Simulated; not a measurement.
# Sb4Be4Na4, a composed functional: a self-consistent calculation at fixed positions

Program: an electronic-structure code (development build), plane waves with its own PAW datasets. The cell is a slab in vacuum. It was generated, and needn't be a real material.

## Input

Lengths are in Å, energies in eV and positions fractional. Keys for the starting density, mixing and convergence are left out.

```yaml
crystal:
  lattice:
    - [4.132004, 0.0, 0.0]
    - [-0.533409, -8.885638, 0.0]
    - [0.0, 0.0, 22.94266508]
  atoms:
    - { symbol: Sb, position: [0.235058, 0.251202, 0.37048878] }
    - { symbol: Sb, position: [0.698824, 0.254525, 0.52930072] }
    - { symbol: Sb, position: [0.207839, 0.755631, 0.47354854] }
    - { symbol: Sb, position: [0.682637, 0.766405, 0.62939423] }
    - { symbol: Be, position: [0.249369, 0.752287, 0.37270312] }
    - { symbol: Be, position: [0.700477, 0.756215, 0.52917715] }
    - { symbol: Be, position: [0.217001, 0.253888, 0.47865684] }
    - { symbol: Be, position: [0.667879, 0.250849, 0.62951122] }
    - { symbol: Na, position: [0.735251, 0.004256, 0.42247678] }
    - { symbol: Na, position: [0.170862, 0.002768, 0.57975925] }
    - { symbol: Na, position: [0.725702, 0.494204, 0.42202261] }
    - { symbol: Na, position: [0.182548, 0.505554, 0.58046779] }
kpoints:
  mp_grid: { grid: [5, 2, 1], shift: [0.5, 0.0, 0.0] }
magnetization:
  spin_polarized: false
scf:
  occupations: { method: fermi_dirac, width: 0.0229 }
  lower_state_search: "off"
hamiltonian:
  pseudopotentials: { kind: paw }
  xc: { exchange: r2scan, correlation: pbe }
efield:
  axis: 3
  dipole_correction: true
basis:
  ecutwfc: 500
```

## Result

- Free energy: -32318.0658 eV per cell, -2693.1721 eV per atom (its zero depends on the PAW datasets)
- Energy extrapolated to zero smearing: -32318.0604 eV per cell
- Valence electrons: 104
- k-points at the start of the run: 6
- Spin: not polarised

Electrons near each atom are the smooth valence density's integral over a sphere (radii in Å: Sb 1.40, Be 1.31, Na 1.40). The spheres may overlap, only waves up to 11 Å⁻¹ are summed, and the values aren't ionic charges.

| Atom | Electrons |
|---|---|
| Sb 1 | 13.00 |
| Sb 2 | 13.36 |
| Sb 3 | 13.31 |
| Sb 4 | 13.06 |
| Be 5 | 1.31 |
| Be 6 | 1.89 |
| Be 7 | 1.84 |
| Be 8 | 1.33 |
| Na 9 | 8.23 |
| Na 10 | 8.26 |
| Na 11 | 8.23 |
| Na 12 | 8.22 |

Long-wave Fourier components of the smooth valence density, as its integral over the cell times exp(-iG·r), in electrons:

| h k l | d, Å | Re | Im |
|---|---|---|---|
| 0 0 1 | 22.943 | -87.5 | 0.60 |
| 0 0 2 | 11.471 | 47.6 | -0.93 |
| 0 1 0 | 8.886 | 1.49 | -0.46 |
| 0 1 1 | 8.286 | -15.0 | 1.29 |
| 0 1 -1 | 8.286 | 12.8 | -0.62 |
| 0 0 3 | 7.648 | -6.14 | 0.87 |
| 0 1 2 | 7.025 | 16.4 | -1.23 |
| 0 1 -2 | 7.025 | -16.1 | 1.17 |
| 0 1 3 | 5.796 | -3.26 | 0.23 |
| 0 1 -3 | 5.796 | 4.59 | -0.85 |
| 0 0 4 | 5.736 | -18.8 | -0.50 |
| 0 1 4 | 4.819 | -16.8 | 1.15 |
| 0 1 -4 | 4.819 | 15.1 | 0.04 |
| 0 0 5 | 4.588 | 22.8 | -0.04 |

This state isn't known to be the ground state.
